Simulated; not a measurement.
# O6Ti2B2, r2SCAN: a self-consistent calculation at fixed positions

Program: an electronic-structure code (development build), plane waves with its own PAW datasets. The cell matches entry 8103469 of the Crystallography Open Database, at 0.999 times its volume per atom.

## Input

Lengths are in Å, energies in eV and positions fractional. Keys for the starting density, mixing and convergence are left out.

```yaml
crystal:
  lattice:
    - [2.335405, 4.04504, 0.0]
    - [-2.335405, 4.04504, 0.0]
    - [0.0, -2.69669, 4.981541]
  atoms:
    - { symbol: O, position: [0.95163, 0.25, 0.75] }
    - { symbol: O, position: [0.54837, 0.95163, 0.75] }
    - { symbol: O, position: [0.25, 0.54837, 0.75] }
    - { symbol: O, position: [0.04837, 0.75, 0.25] }
    - { symbol: O, position: [0.45163, 0.04837, 0.25] }
    - { symbol: O, position: [0.75, 0.45163, 0.25] }
    - { symbol: Ti, position: [0.0, 0.0, 0.0] }
    - { symbol: Ti, position: [0.5, 0.5, 0.5] }
    - { symbol: B, position: [0.25, 0.25, 0.75] }
    - { symbol: B, position: [0.75, 0.75, 0.25] }
kpoints:
  mp_grid: { grid: [5, 5, 4], shift: [0.5, 0.5, 0.5] }
magnetization:
  spin_polarized: false
scf:
  occupations: { method: fermi_dirac }
  lower_state_search: "off"
hamiltonian:
  pseudopotentials: { kind: paw }
  xc: r2scan
basis:
  ecutwfc: 500
```

## Result

- Free energy: -8745.6565 eV per cell, -874.5656 eV per atom (its zero depends on the PAW datasets)
- Energy extrapolated to zero smearing: -8745.4931 eV per cell
- Valence electrons: 66
- k-points at the start of the run: 30
- Spin: not polarised

Electrons near each atom are the smooth valence density's integral over a sphere (radii in Å: O 0.95, Ti 1.40, B 1.15). The spheres may overlap, only waves up to 11 Å⁻¹ are summed, and the values aren't ionic charges.

| Atom | Electrons |
|---|---|
| O 1 | 5.93 |
| O 2 | 5.93 |
| O 3 | 5.93 |
| O 4 | 5.93 |
| O 5 | 5.93 |
| O 6 | 5.93 |
| Ti 7 | 11.26 |
| Ti 8 | 11.26 |
| B 9 | 5.09 |
| B 10 | 5.09 |

Long-wave Fourier components of the smooth valence density, as its integral over the cell times exp(-iG·r), in electrons:

| h k l | d, Å | Re | Im |
|---|---|---|---|
| 0 1 -1 | 3.557 | 9.30 | 0.00 |
| 1 0 -1 | 3.557 | 9.30 | 0.00 |
| 1 1 0 | 3.557 | 9.30 | 0.00 |
| 0 1 1 | 2.745 | 18.8 | 0.00 |
| 1 0 1 | 2.745 | 18.8 | 0.00 |
| 1 1 -2 | 2.745 | 18.8 | 0.00 |
| 0 0 2 | 2.491 | -13.0 | 0.00 |
| 1 -1 0 | 2.335 | 2.35 | 0.00 |
| 1 2 -1 | 2.335 | 2.35 | 0.00 |
| 2 1 -1 | 2.335 | 2.35 | 0.00 |
| 1 -1 1 | 2.115 | -16.4 | 0.00 |
| 1 -1 -1 | 2.115 | 16.4 | 0.00 |
| 1 2 0 | 2.115 | -16.4 | 0.00 |
| 2 1 0 | 2.115 | 16.4 | 0.00 |

This state isn't known to be the ground state.
